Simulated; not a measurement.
# Pd2S6, a composed functional: a self-consistent calculation at fixed positions

Program: an electronic-structure code (development build), plane waves with its own PAW datasets. The cell is a known structure type with other elements put in, at an estimated volume. It was generated, and needn't be a real material.

## Input

Lengths are in Å, energies in eV and positions fractional. Keys for the starting density, mixing and convergence are left out.

```yaml
crystal:
  lattice:
    - [2.885535, 4.988268, 0.0]
    - [2.885535, -4.988268, 0.0]
    - [1.890454, 0.0, -5.335221]
  atoms:
    - { symbol: Pd, position: [0.16643, 0.83357, 0.5] }
    - { symbol: Pd, position: [0.83357, 0.16643, 0.5] }
    - { symbol: S, position: [0.57835, 0.93139, 0.2605] }
    - { symbol: S, position: [0.06861, 0.42165, 0.7395] }
    - { symbol: S, position: [0.42165, 0.06861, 0.7395] }
    - { symbol: S, position: [0.93139, 0.57835, 0.2605] }
    - { symbol: S, position: [0.77688, 0.77688, 0.74341] }
    - { symbol: S, position: [0.22312, 0.22312, 0.25659] }
kpoints:
  mp_grid: { grid: [4, 4, 4], shift: [0.0, 0.0, 0.0] }
magnetization:
  spin_polarized: false
scf:
  occupations: { method: fermi_dirac, width: 0.0895 }
  lower_state_search: "off"
hamiltonian:
  pseudopotentials: { kind: paw }
  xc:
    exchange: { pbe: { weight: 1.0, kappa: 0.942, mu: 0.2784 } }
    correlation: pbesol
basis:
  ecutwfc: 420
```

## Result

- Free energy: -19556.5006 eV per cell, -2444.5626 eV per atom (its zero depends on the PAW datasets)
- Energy extrapolated to zero smearing: -19556.4243 eV per cell
- Valence electrons: 72
- k-points at the start of the run: 24
- Spin: not polarised

Electrons near each atom are the smooth valence density's integral over a sphere (radii in Å: Pd 1.40, S 1.32). The spheres may overlap, only waves up to 11 Å⁻¹ are summed, and the values aren't ionic charges.

| Atom | Electrons |
|---|---|
| Pd 1 | 18.06 |
| Pd 2 | 18.06 |
| S 3 | 5.31 |
| S 4 | 5.31 |
| S 5 | 5.31 |
| S 6 | 5.31 |
| S 7 | 5.31 |
| S 8 | 5.31 |

Long-wave Fourier components of the smooth valence density, as its integral over the cell times exp(-iG·r), in electrons:

| h k l | d, Å | Re | Im |
|---|---|---|---|
| 0 0 1 | 5.335 | -32.3 | 0.00 |
| 1 -1 0 | 4.988 | -16.7 | 0.00 |
| 0 1 0 | 4.776 | 16.5 | 0.00 |
| 1 0 0 | 4.776 | 16.5 | 0.00 |
| 0 1 1 | 4.227 | -14.9 | 0.00 |
| 1 0 1 | 4.227 | -14.9 | 0.00 |
| 1 -1 1 | 3.644 | 13.3 | 0.00 |
| 1 -1 -1 | 3.644 | 13.3 | 0.00 |
| 0 1 -1 | 3.131 | -11.4 | 0.00 |
| 1 0 -1 | 3.131 | -11.4 | 0.00 |
| 1 -2 0 | 2.837 | -21.6 | 0.00 |
| 2 -1 0 | 2.837 | -21.6 | 0.00 |
| 1 1 1 | 2.837 | -22.3 | 0.00 |
| 1 1 0 | 2.720 | 8.75 | 0.00 |

This state isn't known to be the ground state.
